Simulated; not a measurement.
# DyPt3, r2SCAN: a self-consistent calculation at fixed positions

Program: an electronic-structure code (development build), plane waves with its own PAW datasets. The cell is a known structure type with other elements put in, at an estimated volume. It was generated, and needn't be a real material.

## Input

Lengths are in Å, energies in eV and positions fractional. Keys for the starting density, mixing and convergence are left out.

```yaml
crystal:
  lattice:
    - [4.12937575, 0.0, 0.0]
    - [0.0, 4.12937575, 0.0]
    - [0.0, 0.0, 4.12937575]
  atoms:
    - { symbol: Dy, position: [0.0, 0.0, 0.0] }
    - { symbol: Pt, position: [0.0, 0.5, 0.5] }
    - { symbol: Pt, position: [0.5, 0.0, 0.5] }
    - { symbol: Pt, position: [0.5, 0.5, 0.0] }
kpoints:
  mp_grid: { grid: [4, 4, 4], shift: [0.0, 0.0, 0.0] }
magnetization:
  spin_polarized: false
scf:
  occupations: { method: fermi_dirac }
  lower_state_search: "off"
hamiltonian:
  pseudopotentials: { kind: paw }
  xc: r2scan
basis:
  ecutwfc: 500
```

## Result

- Free energy: -48226.9582 eV per cell, -12056.7396 eV per atom (its zero depends on the PAW datasets)
- Energy extrapolated to zero smearing: -48226.7441 eV per cell
- Valence electrons: 74
- k-points at the start of the run: 10
- Spin: not polarised

Electrons near each atom are the smooth valence density's integral over a sphere (radii in Å: Dy 1.40, Pt 1.40). The spheres may overlap, only waves up to 11 Å⁻¹ are summed, and the values aren't ionic charges.

| Atom | Electrons |
|---|---|
| Dy 1 | 18.03 |
| Pt 2 | 17.01 |
| Pt 3 | 17.01 |
| Pt 4 | 17.01 |

Long-wave Fourier components of the smooth valence density, as its integral over the cell times exp(-iG·r), in electrons:

| h k l | d, Å | Re | Im |
|---|---|---|---|
| 0 0 1 | 4.129 | 1.55 | 0.00 |
| 0 1 0 | 4.129 | 1.55 | 0.00 |
| 1 0 0 | 4.129 | 1.55 | 0.00 |
| 0 1 1 | 2.920 | 1.74 | 0.00 |
| 0 1 -1 | 2.920 | 1.74 | 0.00 |
| 1 0 1 | 2.920 | 1.74 | 0.00 |
| 1 0 -1 | 2.920 | 1.74 | 0.00 |
| 1 1 0 | 2.920 | 1.74 | 0.00 |
| 1 -1 0 | 2.920 | 1.74 | 0.00 |
| 1 1 1 | 2.384 | 35.5 | 0.00 |
| 1 1 -1 | 2.384 | 35.5 | 0.00 |
| 1 -1 1 | 2.384 | 35.5 | 0.00 |
| 1 -1 -1 | 2.384 | 35.5 | 0.00 |
| 0 0 2 | 2.065 | 29.2 | 0.00 |

A later search on this cell and these settings reached a state 171 meV per atom lower, so the state above isn't the ground state.
